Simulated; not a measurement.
# Ba2Ti2O6, r2SCAN +U: a self-consistent calculation at fixed positions

Program: an electronic-structure code (development build), plane waves with its own PAW datasets. The cell matches entry 9016638 of the Crystallography Open Database, at 1.034 times its volume per atom.

## Input

Lengths are in Å, energies in eV and positions fractional. Keys for the starting density, mixing and convergence are left out.

```yaml
crystal:
  lattice:
    - [-4.03210254, 2.86936163, 2.87694571]
    - [0.0, -2.86936163, 2.87694571]
    - [-4.03210254, -2.86936163, -2.87694571]
  atoms:
    - { symbol: Ba, position: [0.0, 0.0, 0.0] }
    - { symbol: Ba, position: [0.5, 0.0, 0.5] }
    - { symbol: Ti, position: [0.00845, 0.5169, 0.49155] }
    - { symbol: Ti, position: [0.50845, 0.5169, 0.99155] }
    - { symbol: O, position: [0.2005, 0.401, 0.7995] }
    - { symbol: O, position: [0.7005, 0.401, 0.2995] }
    - { symbol: O, position: [0.0023, 0.9926, 0.4977] }
    - { symbol: O, position: [0.5023, 0.9926, 0.9977] }
    - { symbol: O, position: [0.2463, 0.5046, 0.2537] }
    - { symbol: O, position: [0.7463, 0.5046, 0.7537] }
kpoints:
  mp_grid: { grid: [3, 5, 3], shift: [0.5, 0.5, 0.5] }
magnetization:
  spin_polarized: true
scf:
  occupations: { method: fermi_dirac }
hamiltonian:
  pseudopotentials: { kind: paw }
  xc: r2scan
  hubbard: { projectors: atomic, sites: [{ species: Ti, l: d, u_eff: 5.13 }] }
basis:
  ecutwfc: 500
```

## Result

- Free energy: -20354.1299 eV per cell, -2035.4130 eV per atom (its zero depends on the PAW datasets)
- Energy extrapolated to zero smearing: -20354.1299 eV per cell
- Valence electrons: 80
- k-points at the start of the run: 16
- Spin: collinear, with every site's spin moment under 0.01 μB

Electrons near each atom are the smooth valence density's integral over a sphere (radii in Å: Ba 1.40, Ti 1.40, O 0.95). The spheres may overlap, only waves up to 11 Å⁻¹ are summed, and the values aren't ionic charges.

| Atom | Electrons |
|---|---|
| Ba 1 | 7.49 |
| Ba 2 | 7.49 |
| Ti 3 | 11.27 |
| Ti 4 | 11.27 |
| O 5 | 5.72 |
| O 6 | 5.72 |
| O 7 | 5.73 |
| O 8 | 5.73 |
| O 9 | 5.73 |
| O 10 | 5.73 |

Long-wave Fourier components of the smooth valence density, as its integral over the cell times exp(-iG·r), in electrons:

| h k l | d, Å | Re | Im |
|---|---|---|---|
| 0 1 0 | 4.063 | -14.8 | -3.48 |
| 1 0 -1 | 4.063 | -14.8 | -3.48 |
| 1 0 1 | 4.032 | -16.9 | 0.00 |
| 1 1 -1 | 2.877 | 4.82 | 5.22 |
| 1 -1 -1 | 2.869 | 11.1 | 0.00 |
| 0 0 2 | 2.862 | 12.6 | 7.31 |
| 1 -1 1 | 2.862 | 12.6 | 7.31 |
| 2 0 0 | 2.862 | 12.6 | -7.31 |
| 1 1 1 | 2.862 | 12.6 | -7.31 |
| 0 1 -2 | 2.342 | 9.87 | 9.85 |
| 2 1 0 | 2.342 | 9.87 | 9.85 |
| 0 1 2 | 2.338 | 14.5 | 0.00 |
| 2 -1 0 | 2.338 | 14.5 | 0.00 |
| 0 2 0 | 2.032 | 25.9 | 4.17 |

This state isn't known to be the ground state.
